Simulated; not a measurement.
# Li8Tl3Mg4, r2SCAN: a self-consistent calculation at fixed positions

Program: an electronic-structure code (development build), plane waves with its own PAW datasets. The cell is a crystal's, with a point defect. It was generated, and needn't be a real material.

## Input

Lengths are in Å, energies in eV and positions fractional. Keys for the starting density, mixing and convergence are left out.

```yaml
crystal:
  lattice:
    - [-3.266457, 6.631326, 3.239538]
    - [3.334627, -3.365178, 6.646276]
    - [3.284351, 3.322668, 0.003883]
  atoms:
    - { symbol: Li, position: [0.126665, 0.19281, 0.435634] }
    - { symbol: Li, position: [0.128342, 0.682461, 0.938595] }
    - { symbol: Li, position: [0.619897, 0.935789, 0.194412] }
    - { symbol: Li, position: [0.62382, 0.427114, 0.688144] }
    - { symbol: Li, position: [0.37571, 0.564841, 0.323562] }
    - { symbol: Li, position: [0.37456, 0.060387, 0.813664] }
    - { symbol: Li, position: [0.873236, 0.313945, 0.057801] }
    - { symbol: Li, position: [0.871109, 0.809797, 0.570881] }
    - { symbol: Tl, position: [0.240378, 0.36958, 0.879807] }
    - { symbol: Tl, position: [0.752717, 0.132511, 0.622607] }
    - { symbol: Tl, position: [0.746084, 0.62824, 0.115694] }
    - { symbol: Mg, position: [0.998896, 0.99477, 8.0e-05] }
    - { symbol: Mg, position: [0.995039, 0.500655, 0.499815] }
    - { symbol: Mg, position: [0.500435, 0.752334, 0.740056] }
    - { symbol: Mg, position: [0.495752, 0.250041, 0.2461] }
kpoints:
  mp_grid: { grid: [3, 3, 4], shift: [0.0, 0.0, 0.0] }
magnetization:
  spin_polarized: false
scf:
  occupations: { method: fermi_dirac }
  lower_state_search: "off"
hamiltonian:
  pseudopotentials: { kind: paw }
  xc: r2scan
basis:
  ecutwfc: 500
```

## Result

- Free energy: -43724.3160 eV per cell, -2914.9544 eV per atom (its zero depends on the PAW datasets)
- Energy extrapolated to zero smearing: -43724.2555 eV per cell
- Valence electrons: 103
- k-points at the start of the run: 19
- Spin: not polarised

Electrons near each atom are the smooth valence density's integral over a sphere (radii in Å: Li 1.40, Tl 1.40, Mg 1.40). The spheres may overlap, only waves up to 11 Å⁻¹ are summed, and the values aren't ionic charges.

| Atom | Electrons |
|---|---|
| Li 1 | 2.74 |
| Li 2 | 2.66 |
| Li 3 | 2.70 |
| Li 4 | 2.78 |
| Li 5 | 2.71 |
| Li 6 | 2.66 |
| Li 7 | 2.80 |
| Li 8 | 2.72 |
| Tl 9 | 11.39 |
| Tl 10 | 11.40 |
| Tl 11 | 11.40 |
| Mg 12 | 8.82 |
| Mg 13 | 8.84 |
| Mg 14 | 8.84 |
| Mg 15 | 8.84 |

Long-wave Fourier components of the smooth valence density, as its integral over the cell times exp(-iG·r), in electrons:

| h k l | d, Å | Re | Im |
|---|---|---|---|
| 0 1 0 | 8.022 | -8.30 | -8.61 |
| 1 0 0 | 7.567 | 0.41 | 11.8 |
| 1 -1 0 | 6.093 | 7.48 | 7.65 |
| 1 1 0 | 5.059 | -7.91 | 6.09 |
| 1 0 1 | 4.477 | 6.57 | -6.11 |
| 0 0 1 | 4.451 | 6.82 | 7.01 |
| 0 2 0 | 4.011 | -2.12 | -7.96 |
| 1 -1 1 | 4.009 | 1.36 | -10.0 |
| 0 1 1 | 3.979 | 0.11 | 8.50 |
| 1 -2 0 | 3.849 | 5.43 | -0.92 |
| 1 1 1 | 3.817 | 4.88 | 0.61 |
| 0 1 -1 | 3.810 | 5.09 | 0.08 |
| 2 0 0 | 3.784 | 5.08 | -0.20 |
| 2 -1 0 | 3.695 | 6.05 | -5.64 |

This state isn't known to be the ground state.
